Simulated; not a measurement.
# ErAl3PdNi, r2SCAN: a self-consistent calculation at fixed positions

Program: an electronic-structure code (development build), plane waves with its own PAW datasets. The cell is a crystal's, with a point defect. It was generated, and needn't be a real material.

## Input

Lengths are in Å, energies in eV and positions fractional. Keys for the starting density, mixing and convergence are left out.

```yaml
crystal:
  lattice:
    - [5.364472, 0.025629, -0.010401]
    - [-2.660041, 4.627811, 0.019945]
    - [-0.008072, 0.013213, 4.144284]
  atoms:
    - { symbol: Er, position: [0.987913, 0.984444, 0.003893] }
    - { symbol: Al, position: [0.458483, 0.991081, 0.480432] }
    - { symbol: Al, position: [0.512704, 0.516803, 0.525886] }
    - { symbol: Al, position: [0.968249, 0.465163, 0.510149] }
    - { symbol: Pd, position: [0.332856, 0.666141, 0.97664] }
    - { symbol: Ni, position: [0.662626, 0.372917, 0.996512] }
kpoints:
  mp_grid: { grid: [4, 4, 4], shift: [0.0, 0.0, 0.0] }
magnetization:
  spin_polarized: false
scf:
  occupations: { method: fermi_dirac }
  lower_state_search: standard
hamiltonian:
  pseudopotentials: { kind: paw }
  xc: r2scan
basis:
  ecutwfc: 500
```

## Result

- Free energy: -26552.7508 eV per cell, -4425.4585 eV per atom (its zero depends on the PAW datasets)
- Energy extrapolated to zero smearing: -26552.5175 eV per cell
- Valence electrons: 67
- k-points at the start of the run: 36
- Spin: not polarised

Electrons near each atom are the smooth valence density's integral over a sphere (radii in Å: Er 1.40, Al 1.40, Pd 1.40, Ni 1.38). The spheres may overlap, only waves up to 11 Å⁻¹ are summed, and the values aren't ionic charges.

| Atom | Electrons |
|---|---|
| Er 1 | 19.93 |
| Al 2 | 2.26 |
| Al 3 | 2.42 |
| Al 4 | 2.28 |
| Pd 5 | 17.54 |
| Ni 6 | 17.74 |

Long-wave Fourier components of the smooth valence density, as its integral over the cell times exp(-iG·r), in electrons:

| h k l | d, Å | Re | Im |
|---|---|---|---|
| 1 0 0 | 4.664 | 0.68 | 2.08 |
| 0 1 0 | 4.640 | -2.23 | 3.14 |
| 1 -1 0 | 4.625 | 5.09 | -3.20 |
| 0 0 1 | 4.144 | 43.0 | 2.16 |
| 0 1 1 | 3.101 | -1.60 | 0.10 |
| 1 0 -1 | 3.098 | 0.95 | 4.07 |
| 1 0 1 | 3.098 | 3.47 | 1.26 |
| 1 -1 -1 | 3.097 | 7.31 | -2.21 |
| 0 1 -1 | 3.081 | 0.93 | 3.46 |
| 1 -1 1 | 3.076 | 4.76 | -4.60 |
| 1 1 0 | 2.691 | 36.2 | -0.76 |
| 2 -1 0 | 2.682 | 35.9 | 4.61 |
| 1 -2 0 | 2.669 | 34.6 | 4.70 |
| 2 0 0 | 2.332 | 1.91 | -0.83 |

This state isn't known to be the ground state.
